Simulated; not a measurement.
# Sn4Mn8, PBE: a self-consistent calculation at fixed positions

Program: an electronic-structure code (development build), plane waves with its own PAW datasets. The cell is disordered. It was generated, and needn't be a real material.

## Input

Lengths are in Å, energies in eV and positions fractional. Keys for the starting density, mixing and convergence are left out.

```yaml
crystal:
  lattice:
    - [5.943907, 0.154853, -0.966898]
    - [0.618821, 5.629441, -3.576246]
    - [-0.144571, 1.497722, 4.798274]
  atoms:
    - { symbol: Sn, position: [0.185896, 0.349014, 0.860893] }
    - { symbol: Sn, position: [0.583301, 0.268225, 0.075294] }
    - { symbol: Sn, position: [0.958946, 0.702533, 0.811015] }
    - { symbol: Sn, position: [0.604645, 0.125068, 0.556847] }
    - { symbol: Mn, position: [0.289459, 0.66564, 0.196499] }
    - { symbol: Mn, position: [0.256819, 0.977968, 0.586857] }
    - { symbol: Mn, position: [0.537635, 0.664231, 0.703817] }
    - { symbol: Mn, position: [0.857212, 0.365014, 0.493704] }
    - { symbol: Mn, position: [0.367444, 0.990172, 0.100074] }
    - { symbol: Mn, position: [0.254453, 0.360572, 0.381944] }
    - { symbol: Mn, position: [0.710455, 0.688261, 0.237362] }
    - { symbol: Mn, position: [0.955329, 0.090635, 0.910777] }
kpoints:
  mp_grid: { grid: [3, 3, 4], shift: [0.5, 0.0, 0.0] }
magnetization:
  spin_polarized: false
scf:
  occupations: { method: fermi_dirac }
  lower_state_search: "off"
hamiltonian:
  pseudopotentials: { kind: paw }
  xc: pbe
basis:
  ecutwfc: 420
```

## Result

- Free energy: -55273.8783 eV per cell, -4606.1565 eV per atom (its zero depends on the PAW datasets)
- Energy extrapolated to zero smearing: -55273.4687 eV per cell
- Valence electrons: 176
- k-points at the start of the run: 19
- Spin: not polarised

Electrons near each atom are the smooth valence density's integral over a sphere (radii in Å: Sn 1.40, Mn 1.40). The spheres may overlap, only waves up to 11 Å⁻¹ are summed, and the values aren't ionic charges.

| Atom | Electrons |
|---|---|
| Sn 1 | 13.07 |
| Sn 2 | 12.90 |
| Sn 3 | 12.63 |
| Sn 4 | 12.79 |
| Mn 5 | 14.77 |
| Mn 6 | 14.70 |
| Mn 7 | 14.41 |
| Mn 8 | 14.85 |
| Mn 9 | 14.83 |
| Mn 10 | 14.83 |
| Mn 11 | 14.27 |
| Mn 12 | 14.79 |

Long-wave Fourier components of the smooth valence density, as its integral over the cell times exp(-iG·r), in electrons:

| h k l | d, Å | Re | Im |
|---|---|---|---|
| 0 1 0 | 6.380 | -1.61 | -8.12 |
| 1 0 0 | 5.855 | -11.9 | -14.2 |
| 0 0 1 | 4.813 | 0.21 | 1.61 |
| 1 1 0 | 4.708 | -7.36 | -15.5 |
| 0 1 -1 | 4.369 | 6.06 | -3.28 |
| 1 -1 0 | 4.005 | -2.84 | -0.79 |
| 1 0 -1 | 3.978 | 10.3 | -22.9 |
| 1 1 -1 | 3.959 | 2.42 | 8.16 |
| 1 0 1 | 3.503 | -1.65 | 12.8 |
| 0 1 1 | 3.469 | 11.2 | 16.5 |
| 0 2 0 | 3.190 | -13.9 | -14.0 |
| 1 -1 1 | 3.173 | 8.46 | 8.74 |
| 1 2 0 | 3.012 | 24.7 | -9.76 |
| 0 2 -1 | 3.005 | -12.6 | -21.4 |

This state isn't known to be the ground state.
